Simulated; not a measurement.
# I2O2Tb2, r2SCAN +U with spin-orbit coupling: a self-consistent calculation at fixed positions

Program: an electronic-structure code (development build), plane waves with its own PAW datasets. The cell is a known structure type with other elements put in, at an estimated volume. It was generated, and needn't be a real material.

## Input

Lengths are in Å, energies in eV and positions fractional. Keys for the starting density, mixing and convergence are left out.

```yaml
crystal:
  lattice:
    - [4.196085, 0.0, 0.0]
    - [0.0, 4.196085, 0.0]
    - [0.0, 0.0, 8.407062]
  atoms:
    - { symbol: I, position: [0.5, 0.0, 0.655] }
    - { symbol: I, position: [0.0, 0.5, 0.345] }
    - { symbol: O, position: [0.0, 0.0, 0.0] }
    - { symbol: O, position: [0.5, 0.5, 0.0] }
    - { symbol: Tb, position: [0.5, 0.0, 0.1464], spin: 6, spin_axis: [0.0, 0.0, 1.0] }
    - { symbol: Tb, position: [0.0, 0.5, 0.8536], spin: -6, spin_axis: [0.0, 0.0, 1.0] }
kpoints:
  mp_grid: { grid: [4, 4, 2], shift: [0.0, 0.0, 0.0] }
magnetization:
  noncollinear: true
  spin_orbit: true
scf:
  occupations: { method: fermi_dirac, width: 0.0125 }
hamiltonian:
  pseudopotentials: { kind: paw_fr }
  xc: r2scan
  hubbard:
    projectors: all-electron-ortho-atomic
    sites: [{ species: Tb, l: f, u_eff: 3.71 }]
basis:
  ecutwfc: 500
```

## Result

- Free energy: -36054.7511 eV per cell, -6009.1252 eV per atom (its zero depends on the PAW datasets)
- Energy extrapolated to zero smearing: -36054.7511 eV per cell
- Valence electrons: 84
- k-points at the start of the run: 32 (the crystal's symmetry wasn't imposed)
- Spin: spinor wavefunctions
- Total spin moment of the cell: about (0.0, 0.0, 0.0) μB

Electrons near each atom are the smooth valence density's integral over a sphere (radii in Å: I 1.40, O 0.95, Tb 1.40). The spheres may overlap, only waves up to 11 Å⁻¹ are summed, and the values aren't ionic charges. The spin moments are the program's own, under a smooth weight round each atom that overlaps its neighbours', so an atom can show some of a neighbour's spin and they needn't add up to the total.

| Atom | Electrons | Spin moment (x, y, z), μB |
|---|---|---|
| I 1 | 15.16 | 0.00, 0.00, 0.01 |
| I 2 | 15.16 | 0.00, 0.00, -0.01 |
| O 3 | 5.66 | 0.00, 0.00, 0.00 |
| O 4 | 5.66 | 0.00, 0.00, 0.00 |
| Tb 5 | 16.50 | 0.00, 0.00, 5.78 |
| Tb 6 | 16.50 | 0.00, 0.00, -5.78 |

Eigenvalues of the Hubbard occupation matrices (spin and orbital together):

- Tb 5 4f: 0.01 0.01 0.01 0.01 0.01 0.02 0.99 0.99 0.99 0.99 0.99 0.99 0.99 1.00
- Tb 6 4f: 0.01 0.01 0.01 0.01 0.01 0.02 0.99 0.99 0.99 0.99 0.99 0.99 0.99 1.00

Long-wave Fourier components of the smooth valence density, as its integral over the cell times exp(-iG·r), in electrons:

| h k l | d, Å | Re | Im |
|---|---|---|---|
| 0 0 1 | 8.407 | 15.1 | 0.00 |
| 0 0 2 | 4.204 | -6.07 | 0.00 |
| 0 1 1 | 3.754 | 0.00 | -1.12 |
| 0 1 -1 | 3.754 | 0.00 | 1.12 |
| 1 0 1 | 3.754 | 0.00 | 1.12 |
| 1 0 -1 | 3.754 | 0.00 | -1.12 |
| 0 1 2 | 2.970 | 0.00 | -40.6 |
| 0 1 -2 | 2.970 | 0.00 | 40.6 |
| 1 0 2 | 2.970 | 0.00 | 40.6 |
| 1 0 -2 | 2.970 | 0.00 | -40.6 |
| 1 1 0 | 2.967 | -33.6 | 0.00 |
| 1 -1 0 | 2.967 | -33.6 | 0.00 |
| 0 0 3 | 2.802 | 6.98 | 0.00 |
| 1 1 1 | 2.798 | 6.26 | 0.00 |

This state isn't known to be the ground state. An open f shell has many self-consistent states, and a run often ends in a higher one.
